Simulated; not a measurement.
# Ge2Ag2Ca2, r2SCAN: a self-consistent calculation at fixed positions

Program: an electronic-structure code (development build), plane waves with its own PAW datasets. The cell is a known structure type with other elements put in, at an estimated volume. It was generated, and needn't be a real material.

## Input

Lengths are in Å, energies in eV and positions fractional. Keys for the starting density, mixing and convergence are left out.

```yaml
crystal:
  lattice:
    - [2.237408, 3.875305, 0.0]
    - [-2.237408, 3.875305, 0.0]
    - [0.0, 0.0, 7.751591]
  atoms:
    - { symbol: Ge, position: [0.3333, 0.3334, 0.4582] }
    - { symbol: Ge, position: [0.6666, 0.6667, 0.9582] }
    - { symbol: Ag, position: [0.3333, 0.3334, 0.0014] }
    - { symbol: Ag, position: [0.6666, 0.6667, 0.5014] }
    - { symbol: Ca, position: [0.0, 0.0, 0.25] }
    - { symbol: Ca, position: [0.0, 0.0, 0.75] }
kpoints:
  mp_grid: { grid: [5, 5, 3], shift: [0.0, 0.0, 0.5] }
magnetization:
  spin_polarized: false
scf:
  occupations: { method: fermi_dirac, width: 0.0113 }
  lower_state_search: "off"
hamiltonian:
  pseudopotentials: { kind: paw }
  xc: r2scan
basis:
  ecutwfc: 500
```

## Result

- Free energy: -27459.6684 eV per cell, -4576.6114 eV per atom (its zero depends on the PAW datasets)
- Energy extrapolated to zero smearing: -27459.6658 eV per cell
- Valence electrons: 86
- k-points at the start of the run: 24
- Spin: not polarised

Electrons near each atom are the smooth valence density's integral over a sphere (radii in Å: Ge 1.40, Ag 1.40, Ca 1.40). The spheres may overlap, only waves up to 11 Å⁻¹ are summed, and the values aren't ionic charges.

| Atom | Electrons |
|---|---|
| Ge 1 | 12.99 |
| Ge 2 | 12.99 |
| Ag 3 | 18.18 |
| Ag 4 | 18.18 |
| Ca 5 | 8.42 |
| Ca 6 | 8.42 |

Long-wave Fourier components of the smooth valence density, as the integral over the cell of the density times exp(-iG·r), in electrons:

| h k l | d, Å | Re | Im |
|---|---|---|---|
| 0 0 2 | 3.876 | 35.0 | 10.6 |
| 1 1 0 | 3.875 | -12.4 | 0.00 |
| 0 1 0 | 3.875 | -12.4 | 0.01 |
| 1 0 0 | 3.875 | -12.4 | -0.01 |
| 1 1 1 | 3.466 | 4.95 | 6.51 |
| 1 1 -1 | 3.466 | -4.95 | 6.51 |
| 0 1 1 | 3.466 | -4.95 | -6.51 |
| 0 1 -1 | 3.466 | 4.95 | -6.51 |
| 1 0 1 | 3.466 | -4.95 | -6.51 |
| 1 0 -1 | 3.466 | 4.95 | -6.51 |
| 1 1 2 | 2.740 | -29.9 | -4.39 |
| 1 1 -2 | 2.740 | -29.9 | 4.39 |
| 0 1 2 | 2.740 | -29.9 | -4.38 |
| 0 1 -2 | 2.740 | -29.9 | 4.39 |

This state isn't known to be the ground state.
